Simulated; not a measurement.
# N2F6H6Ga2, r2SCAN: a self-consistent calculation at fixed positions

Program: an electronic-structure code (development build), plane waves with its own PAW datasets. The cell is strained, with displaced atoms. It was generated, and needn't be a real material.

## Input

Lengths are in Å, energies in eV and positions fractional. Keys for the starting density, mixing and convergence are left out.

```yaml
crystal:
  lattice:
    - [-5.582202, 0.031022, 0.034218]
    - [0.031022, -5.52283, 0.026017]
    - [-0.046506, 2.737849, 5.086948]
  atoms:
    - { symbol: "N", position: [0.76484, 0.347141, 0.197842] }
    - { symbol: "N", position: [0.231552, 0.833626, 0.179541] }
    - { symbol: F, position: [0.725914, 0.977439, 0.426466] }
    - { symbol: F, position: [0.279973, 0.461513, 0.409647] }
    - { symbol: F, position: [0.493341, 0.417885, 0.817539] }
    - { symbol: F, position: [0.508188, 0.918325, 0.828748] }
    - { symbol: H, position: [0.723185, 0.532342, 0.270416] }
    - { symbol: H, position: [0.278887, 0.719805, 0.27106] }
    - { symbol: H, position: [0.27825, 0.044537, 0.263258] }
    - { symbol: H, position: [0.722517, 0.221504, 0.267853] }
    - { symbol: Ga, position: [0.749587, 0.156138, 0.80604] }
    - { symbol: Ga, position: [0.252971, 0.645599, 0.816226] }
    - { symbol: H, position: [0.934844, 0.366231, 0.222299] }
    - { symbol: H, position: [0.069024, 0.863125, 0.24056] }
    - { symbol: F, position: [0.995556, 0.388724, 0.767868] }
    - { symbol: F, position: [0.996626, 0.886028, 0.770072] }
kpoints:
  mp_grid: { grid: [3, 4, 4], shift: [0.0, 0.0, 0.0] }
magnetization:
  spin_polarized: false
scf:
  occupations: { method: tetrahedron }
  lower_state_search: "off"
hamiltonian:
  pseudopotentials: { kind: paw }
  xc: r2scan
basis:
  ecutwfc: 500
```

## Result

- Free energy: -13312.5918 eV per cell, -832.0370 eV per atom (its zero depends on the PAW datasets)
- Valence electrons: 84
- k-points at the start of the run: 26
- Spin: not polarised

Electrons near each atom are the smooth valence density's integral over a sphere (radii in Å: N 1.02, F 0.96, H 0.66, Ga 1.40). The spheres may overlap, only waves up to 11 Å⁻¹ are summed, and the values aren't ionic charges.

| Atom | Electrons |
|---|---|
| N 1 | 5.72 |
| N 2 | 5.62 |
| F 3 | 6.72 |
| F 4 | 6.70 |
| F 5 | 6.79 |
| F 6 | 6.77 |
| H 7 | 1.11 |
| H 8 | 0.91 |
| H 9 | 0.86 |
| H 10 | 1.01 |
| Ga 11 | 12.64 |
| Ga 12 | 12.76 |
| H 13 | 1.08 |
| H 14 | 1.09 |
| F 15 | 6.77 |
| F 16 | 6.75 |

Long-wave Fourier components of the smooth valence density, as its integral over the cell times exp(-iG·r), in electrons:

| h k l | d, Å | Re | Im |
|---|---|---|---|
| 1 0 0 | 5.582 | -0.68 | 0.45 |
| 0 0 1 | 5.099 | 7.28 | 25.7 |
| 0 1 0 | 4.875 | -0.85 | -0.82 |
| 0 1 -1 | 4.837 | -0.62 | 1.15 |
| 1 0 1 | 3.788 | -2.66 | -0.71 |
| 1 0 -1 | 3.742 | -0.79 | -1.80 |
| 1 -1 1 | 3.684 | -21.1 | -15.0 |
| 1 -1 0 | 3.679 | -21.1 | 17.7 |
| 1 1 0 | 3.665 | 21.5 | 18.1 |
| 1 1 -1 | 3.627 | 20.1 | -15.4 |
| 0 1 1 | 2.907 | -0.28 | 1.51 |
| 0 1 -2 | 2.883 | 1.68 | 2.30 |
| 2 0 0 | 2.791 | -13.8 | 0.93 |
| 0 2 -1 | 2.761 | -13.4 | -1.20 |

This state isn't known to be the ground state.
